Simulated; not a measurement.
# Ga4Ce2Li2, PBE: a self-consistent calculation at fixed positions

Program: an electronic-structure code (development build), plane waves with its own PAW datasets. The cell is a known structure type with other elements put in, at an estimated volume. It was generated, and needn't be a real material.

## Input

Lengths are in Å, energies in eV and positions fractional. Keys for the starting density, mixing and convergence are left out.

```yaml
crystal:
  lattice:
    - [4.12965154, 0.0, 0.0]
    - [2.06482577, -8.39308743, 0.0]
    - [0.0, 0.0, -4.20304707]
  atoms:
    - { symbol: Ga, position: [0.459, 0.082, 0.75] }
    - { symbol: Ga, position: [0.541, 0.918, 0.25] }
    - { symbol: Ce, position: [0.099, 0.802, 0.75], spin: 1.0 }
    - { symbol: Ce, position: [0.901, 0.198, 0.25], spin: -1.0 }
    - { symbol: Ga, position: [0.754, 0.492, 0.75] }
    - { symbol: Ga, position: [0.246, 0.508, 0.25] }
    - { symbol: Li, position: [0.316, 0.368, 0.75] }
    - { symbol: Li, position: [0.684, 0.632, 0.25] }
kpoints:
  mp_grid: { grid: [5, 2, 4], shift: [0.0, 0.0, 0.0] }
magnetization:
  spin_polarized: true
scf:
  occupations: { method: fermi_dirac }
hamiltonian:
  pseudopotentials: { kind: paw }
  xc: pbe
basis:
  ecutwfc: 420
```

## Result

- Free energy: -28695.3426 eV per cell, -3586.9178 eV per atom (its zero depends on the PAW datasets)
- Energy extrapolated to zero smearing: -28695.1493 eV per cell
- Valence electrons: 82
- k-points at the start of the run: 18
- Spin: collinear
- Total spin moment of the cell: about 0.0 μB

Electrons near each atom are the smooth valence density's integral over a sphere (radii in Å: Ga 1.40, Ce 1.40, Li 1.40). The spheres may overlap, only waves up to 11 Å⁻¹ are summed, and the values aren't ionic charges. The spin moments are the program's own, from other spheres that don't overlap.

| Atom | Electrons | Spin moment, μB |
|---|---|---|
| Ga 1 | 12.28 | 0.00 |
| Ga 2 | 12.28 | 0.00 |
| Ce 3 | 9.37 | 0.26 |
| Ce 4 | 9.37 | -0.26 |
| Ga 5 | 12.11 | 0.00 |
| Ga 6 | 12.11 | 0.00 |
| Li 7 | 3.44 | 0.00 |
| Li 8 | 3.44 | 0.00 |

Long-wave Fourier components of the smooth valence density, as its integral over the cell times exp(-iG·r), in electrons:

| h k l | d, Å | Re | Im |
|---|---|---|---|
| 0 1 0 | 8.393 | -0.18 | 0.00 |
| 0 2 0 | 4.197 | 20.3 | 0.00 |
| 1 0 0 | 4.010 | -10.5 | 0.00 |
| 1 1 0 | 4.010 | -10.5 | 0.00 |
| 0 1 1 | 3.758 | 2.45 | 0.00 |
| 0 1 -1 | 3.758 | -2.45 | 0.00 |
| 1 2 0 | 3.323 | -14.4 | 0.00 |
| 1 -1 0 | 3.323 | -14.4 | 0.00 |
| 0 2 1 | 2.970 | 4.59 | 0.00 |
| 0 2 -1 | 2.970 | -4.59 | 0.00 |
| 1 0 1 | 2.901 | -4.98 | 0.00 |
| 1 0 -1 | 2.901 | 4.98 | 0.00 |
| 1 1 1 | 2.901 | 4.97 | 0.00 |
| 1 1 -1 | 2.901 | -4.97 | 0.00 |

This state isn't known to be the ground state. An open f shell has many self-consistent states, and a run often ends in a higher one.
